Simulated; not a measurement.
# Rh2, r2SCAN with spin-orbit coupling: a self-consistent calculation at fixed positions

Program: an electronic-structure code (development build), plane waves with its own PAW datasets. The cell is a known structure type with other elements put in, at an estimated volume. It was generated, and needn't be a real material.

## Input

Lengths are in Å, energies in eV and positions fractional. Keys for the starting density, mixing and convergence are left out.

```yaml
crystal:
  lattice:
    - [1.41187, 2.445427, 0.0]
    - [-1.41187, 2.445427, 0.0]
    - [0.0, 0.0, 4.588316]
  atoms:
    - { symbol: Rh, position: [0.33333, 0.33334, 0.25] }
    - { symbol: Rh, position: [0.66666, 0.66667, 0.75] }
kpoints:
  mp_grid: { grid: [7, 7, 4], shift: [0.0, 0.0, 0.5] }
magnetization:
  noncollinear: true
  spin_orbit: true
scf:
  occupations: { method: fermi_dirac }
hamiltonian:
  pseudopotentials: { kind: paw_fr }
  xc: r2scan
basis:
  ecutwfc: 500
```

## Result

- Free energy: -12816.4018 eV per cell, -6408.2009 eV per atom (its zero depends on the PAW datasets)
- Energy extrapolated to zero smearing: -12816.3261 eV per cell
- Valence electrons: 34
- k-points at the start of the run: 16
- Spin: spinor wavefunctions, with every site's spin moment under 0.01 μB

Electrons near each atom are the smooth valence density's integral over a sphere (radii in Å: Rh 1.40). The spheres may overlap, only waves up to 11 Å⁻¹ are summed, and the values aren't ionic charges.

| Atom | Electrons |
|---|---|
| Rh 1 | 16.10 |
| Rh 2 | 16.10 |

Long-wave Fourier components of the smooth valence density, as its integral over the cell times exp(-iG·r), in electrons:

| h k l | d, Å | Re | Im |
|---|---|---|---|
| 0 1 0 | 2.445 | -8.70 | 0.00 |
| 1 0 0 | 2.445 | -8.70 | 0.00 |
| 1 1 0 | 2.445 | -8.70 | 0.00 |
| 0 0 2 | 2.294 | -16.1 | 0.00 |
| 0 1 1 | 2.158 | -12.9 | 0.00 |
| 0 1 -1 | 2.158 | 12.9 | 0.00 |
| 1 0 1 | 2.158 | -12.9 | 0.00 |
| 1 0 -1 | 2.158 | 12.9 | 0.00 |
| 1 1 1 | 2.158 | 12.9 | 0.00 |
| 1 1 -1 | 2.158 | -12.9 | 0.00 |
| 0 1 2 | 1.673 | 4.85 | 0.00 |
| 0 1 -2 | 1.673 | 4.85 | 0.00 |
| 1 0 2 | 1.673 | 4.85 | 0.00 |
| 1 0 -2 | 1.673 | 4.85 | 0.00 |

A later search on this cell and these settings reached a lower state, so the state above isn't the ground state.
